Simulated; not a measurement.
# FeSnCu2S4, r2SCAN: a self-consistent calculation at fixed positions

Program: an electronic-structure code (development build), plane waves with its own PAW datasets. The cell is a slab in vacuum. It was generated, and needn't be a real material.

## Input

Lengths are in Å, energies in eV and positions fractional. Keys for the starting density, mixing and convergence are left out.

```yaml
crystal:
  lattice:
    - [6.412571, 0.0, 0.0]
    - [2.195021, -4.85418, 0.0]
    - [0.0, 0.0, 21.0294357]
  atoms:
    - { symbol: Fe, position: [0.343067, 0.804894, 0.56385273] }
    - { symbol: Sn, position: [0.096881, 0.448026, 0.47709303] }
    - { symbol: Cu, position: [0.529541, 0.719743, 0.40419534] }
    - { symbol: Cu, position: [0.738738, 0.16067, 0.52025537] }
    - { symbol: S, position: [0.844474, 0.316649, 0.44352553] }
    - { symbol: S, position: [0.467577, 0.995271, 0.48633659] }
    - { symbol: S, position: [0.073391, 0.760409, 0.55813376] }
    - { symbol: S, position: [0.689256, 0.392039, 0.59580466] }
kpoints:
  mp_grid: { grid: [3, 4, 1], shift: [0.0, 0.0, 0.0] }
magnetization:
  spin_polarized: false
scf:
  occupations: { method: fermi_dirac }
  lower_state_search: "off"
hamiltonian:
  pseudopotentials: { kind: paw }
  xc: r2scan
efield:
  axis: 3
  dipole_correction: true
basis:
  ecutwfc: 500
```

## Result

- Free energy: -27405.1495 eV per cell, -3425.6437 eV per atom (its zero depends on the PAW datasets)
- Energy extrapolated to zero smearing: -27405.0437 eV per cell
- Valence electrons: 92
- k-points at the start of the run: 7
- Spin: not polarised

Electrons near each atom are the smooth valence density's integral over a sphere (radii in Å: Fe 1.40, Sn 1.40, Cu 1.40, S 1.32). The spheres may overlap, only waves up to 11 Å⁻¹ are summed, and the values aren't ionic charges.

| Atom | Electrons |
|---|---|
| Fe 1 | 16.09 |
| Sn 2 | 12.51 |
| Cu 3 | 18.31 |
| Cu 4 | 19.31 |
| S 5 | 5.75 |
| S 6 | 5.47 |
| S 7 | 5.92 |
| S 8 | 5.44 |

Long-wave Fourier components of the smooth valence density, as the integral over the cell of the density times exp(-iG·r), in electrons:

| h k l | d, Å | Re | Im |
|---|---|---|---|
| 0 0 1 | 21.029 | -84.3 | -1.11 |
| 0 0 2 | 10.515 | 63.9 | 0.85 |
| 0 0 3 | 7.010 | -37.6 | 1.61 |
| 1 0 0 | 5.843 | -16.2 | 7.45 |
| 1 0 1 | 5.630 | 15.6 | -1.86 |
| 1 0 -1 | 5.630 | 10.0 | -11.7 |
| 0 0 4 | 5.257 | 13.3 | -6.12 |
| 1 0 2 | 5.107 | -8.78 | -1.96 |
| 1 0 -2 | 5.107 | 0.92 | 12.6 |
| 0 1 0 | 4.854 | -0.55 | 9.40 |
| 1 1 0 | 4.841 | 15.8 | -18.0 |
| 0 1 1 | 4.730 | 3.81 | -1.57 |
| 0 1 -1 | 4.730 | -4.64 | -10.7 |
| 1 1 1 | 4.717 | -21.6 | 22.7 |

This state isn't known to be the ground state. Spin polarisation was switched off, and a magnetic state may lie much lower.
